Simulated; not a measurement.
# LiB2Ru3, r2SCAN: a self-consistent calculation at fixed positions

Program: an electronic-structure code (development build), plane waves with its own PAW datasets. The cell is a known structure type with other elements put in, at an estimated volume. It was generated, and needn't be a real material.

## Input

Lengths are in Å, energies in eV and positions fractional. Keys for the starting density, mixing and convergence are left out.

```yaml
crystal:
  lattice:
    - [5.09793438, 0.0, 0.0]
    - [-2.54896719, 4.4149429, 0.0]
    - [0.0, 0.0, 2.80650904]
  atoms:
    - { symbol: Li, position: [0.0, 0.0, 0.0] }
    - { symbol: B, position: [0.3333, 0.6667, 0.0] }
    - { symbol: B, position: [0.6666, 0.3333, 0.0] }
    - { symbol: Ru, position: [0.5, 0.0, 0.5] }
    - { symbol: Ru, position: [0.5, 0.5, 0.5] }
    - { symbol: Ru, position: [0.0, 0.5, 0.5] }
kpoints:
  mp_grid: { grid: [4, 4, 6], shift: [0.0, 0.0, 0.5] }
magnetization:
  spin_polarized: false
scf:
  occupations: { method: fermi_dirac }
  lower_state_search: "off"
hamiltonian:
  pseudopotentials: { kind: paw }
  xc: r2scan
basis:
  ecutwfc: 500
```

## Result

- Free energy: -18188.5372 eV per cell, -3031.4229 eV per atom (its zero depends on the PAW datasets)
- Energy extrapolated to zero smearing: -18188.4370 eV per cell
- Valence electrons: 57
- k-points at the start of the run: 21
- Spin: not polarised

Electrons near each atom are the smooth valence density's integral over a sphere (radii in Å: Li 1.40, B 1.15, Ru 1.40). The spheres may overlap, only waves up to 11 Å⁻¹ are summed, and the values aren't ionic charges.

| Atom | Electrons |
|---|---|
| Li 1 | 2.88 |
| B 2 | 3.90 |
| B 3 | 3.90 |
| Ru 4 | 16.10 |
| Ru 5 | 16.10 |
| Ru 6 | 16.10 |

Long-wave Fourier components of the smooth valence density, as its integral over the cell times exp(-iG·r), in electrons:

| h k l | d, Å | Re | Im |
|---|---|---|---|
| 0 1 0 | 4.415 | -12.3 | 0.00 |
| 1 0 0 | 4.415 | -12.3 | 0.00 |
| 1 -1 0 | 4.415 | -12.3 | 0.00 |
| 0 0 1 | 2.807 | -22.8 | 0.00 |
| 1 1 0 | 2.549 | -4.43 | 0.00 |
| 1 -2 0 | 2.549 | -4.43 | 0.00 |
| 2 -1 0 | 2.549 | -4.43 | 0.00 |
| 0 1 1 | 2.369 | 8.14 | 0.00 |
| 0 1 -1 | 2.369 | 8.14 | 0.00 |
| 1 0 1 | 2.369 | 8.14 | 0.00 |
| 1 0 -1 | 2.369 | 8.14 | 0.00 |
| 1 -1 1 | 2.369 | 8.14 | 0.00 |
| 1 -1 -1 | 2.369 | 8.14 | 0.00 |
| 0 2 0 | 2.208 | 21.0 | 0.00 |

This state isn't known to be the ground state.
